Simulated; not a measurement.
# NaFeO2, HSE06: a self-consistent calculation at fixed positions

Program: an electronic-structure code (development build), plane waves with its own PAW datasets. The cell is a known structure type with other elements put in, at an estimated volume. It was generated, and needn't be a real material.

## Input

Lengths are in Å, energies in eV and positions fractional. Keys for the starting density, mixing and convergence are left out.

```yaml
crystal:
  lattice:
    - [1.40838157, 2.43938802, 0.0]
    - [-1.40838157, 2.43938802, 0.0]
    - [0.0, -1.62625901, 5.19876535]
  atoms:
    - { symbol: Na, position: [0.0, 0.0, 0.0] }
    - { symbol: Fe, position: [0.5, 0.5, 0.5], spin: 4.0 }
    - { symbol: O, position: [0.228, 0.228, 0.684] }
    - { symbol: O, position: [0.772, 0.772, 0.316] }
kpoints:
  mp_grid: { grid: [7, 7, 4], shift: [0, 0, 0] }
magnetization:
  spin_polarized: true
scf:
  occupations: { method: fermi_dirac }
hamiltonian:
  pseudopotentials: { kind: paw }
  xc: hse06
basis:
  ecutwfc: 420
```

## Result

- Free energy: -7100.7833 eV per cell, -1775.1958 eV per atom (its zero depends on the PAW datasets)
- Energy extrapolated to zero smearing: -7100.7833 eV per cell
- Valence electrons: 37
- k-points at the start of the run: 60
- Spin: collinear
- Total spin moment of the cell: about 1.0 μB

Electrons near each atom are the smooth valence density's integral over a sphere (radii in Å: Na 1.40, Fe 1.40, O 0.95). The spheres may overlap, only waves up to 11 Å⁻¹ are summed, and the values aren't ionic charges. The spin moments are the program's own, from other spheres that don't overlap.

| Atom | Electrons | Spin moment, μB |
|---|---|---|
| Na 1 | 8.66 | 0.00 |
| Fe 2 | 17.36 | 0.90 |
| O 3 | 5.87 | -0.01 |
| O 4 | 5.87 | -0.01 |

Long-wave Fourier components of the smooth valence density, as its integral over the cell times exp(-iG·r), in electrons:

| h k l | d, Å | Re | Im |
|---|---|---|---|
| 0 0 1 | 5.199 | -10.5 | 0.00 |
| 0 0 2 | 2.599 | 11.0 | 0.00 |
| 0 1 0 | 2.410 | -2.74 | 0.00 |
| 1 0 0 | 2.410 | -2.74 | 0.00 |
| 1 1 -1 | 2.410 | -2.74 | 0.00 |
| 0 1 -1 | 2.328 | 8.38 | 0.00 |
| 1 0 -1 | 2.328 | 8.38 | 0.00 |
| 1 1 0 | 2.328 | 8.38 | 0.00 |
| 0 1 1 | 2.068 | 19.6 | 0.00 |
| 1 0 1 | 2.068 | 19.6 | 0.00 |
| 1 1 -2 | 2.068 | 19.6 | 0.00 |
| 0 1 -2 | 1.922 | 0.68 | 0.00 |
| 1 0 -2 | 1.922 | 0.68 | 0.00 |
| 1 1 1 | 1.922 | 0.68 | 0.00 |

This state isn't known to be the ground state. A hybrid can settle in a wrong state on a partly filled d or f shell, so these values are doubtful.
